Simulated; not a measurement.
# Sn6Ta3, PBEsol: a self-consistent calculation at fixed positions

Program: an electronic-structure code (development build), plane waves with its own PAW datasets. The cell is a known structure type with other elements put in, at an estimated volume. It was generated, and needn't be a real material.

## Input

Lengths are in Å, energies in eV and positions fractional. Keys for the starting density, mixing and convergence are left out.

```yaml
crystal:
  lattice:
    - [2.739984, 4.745789, 0.0]
    - [-2.739984, 4.745789, 0.0]
    - [0.0, 0.0, 7.52521]
  atoms:
    - { symbol: Sn, position: [0.16667, 0.16663, 0.5] }
    - { symbol: Sn, position: [0.83337, 0.3333, 0.83333] }
    - { symbol: Sn, position: [0.6667, 0.16667, 0.16667] }
    - { symbol: Sn, position: [0.83333, 0.83337, 0.5] }
    - { symbol: Sn, position: [0.16663, 0.6667, 0.83333] }
    - { symbol: Sn, position: [0.3333, 0.83333, 0.16667] }
    - { symbol: Ta, position: [0.5, 0.5, 0.5] }
    - { symbol: Ta, position: [0.5, 0.0, 0.83333] }
    - { symbol: Ta, position: [0.0, 0.5, 0.16667] }
kpoints:
  mp_grid: { grid: [4, 4, 3], shift: [0.0, 0.0, 0.5] }
magnetization:
  spin_polarized: false
scf:
  occupations: { method: fermi_dirac }
  lower_state_search: "off"
hamiltonian:
  pseudopotentials: { kind: paw }
  xc: pbesol
basis:
  ecutwfc: 420
```

## Result

- Free energy: -65117.7102 eV per cell, -7235.3011 eV per atom (its zero depends on the PAW datasets)
- Energy extrapolated to zero smearing: -65117.6459 eV per cell
- Valence electrons: 123
- k-points at the start of the run: 8
- Spin: not polarised

Electrons near each atom are the smooth valence density's integral over a sphere (radii in Å: Sn 1.40, Ta 1.40). The spheres may overlap, only waves up to 11 Å⁻¹ are summed, and the values aren't ionic charges.

| Atom | Electrons |
|---|---|
| Sn 1 | 12.36 |
| Sn 2 | 12.36 |
| Sn 3 | 12.36 |
| Sn 4 | 12.36 |
| Sn 5 | 12.36 |
| Sn 6 | 12.36 |
| Ta 7 | 10.97 |
| Ta 8 | 10.97 |
| Ta 9 | 10.97 |

Long-wave Fourier components of the smooth valence density, as the integral over the cell of the density times exp(-iG·r), in electrons:

| h k l | d, Å | Re | Im |
|---|---|---|---|
| 1 1 0 | 4.746 | 1.34 | 0.00 |
| 0 1 0 | 4.746 | 1.34 | 0.00 |
| 1 0 0 | 4.746 | 1.34 | 0.00 |
| 0 1 1 | 4.014 | -1.40 | -2.42 |
| 0 1 -1 | 4.014 | -1.40 | 2.42 |
| 1 0 1 | 4.014 | -1.40 | 2.43 |
| 1 0 -1 | 4.014 | -1.40 | -2.43 |
| 1 1 1 | 4.014 | 2.80 | 0.00 |
| 1 1 -1 | 4.014 | 2.80 | 0.00 |
| 0 1 2 | 2.948 | 1.68 | -2.91 |
| 0 1 -2 | 2.948 | 1.68 | 2.91 |
| 1 0 2 | 2.948 | 1.68 | 2.91 |
| 1 0 -2 | 2.948 | 1.68 | -2.91 |
| 1 1 2 | 2.948 | -3.36 | 0.00 |

This state isn't known to be the ground state.
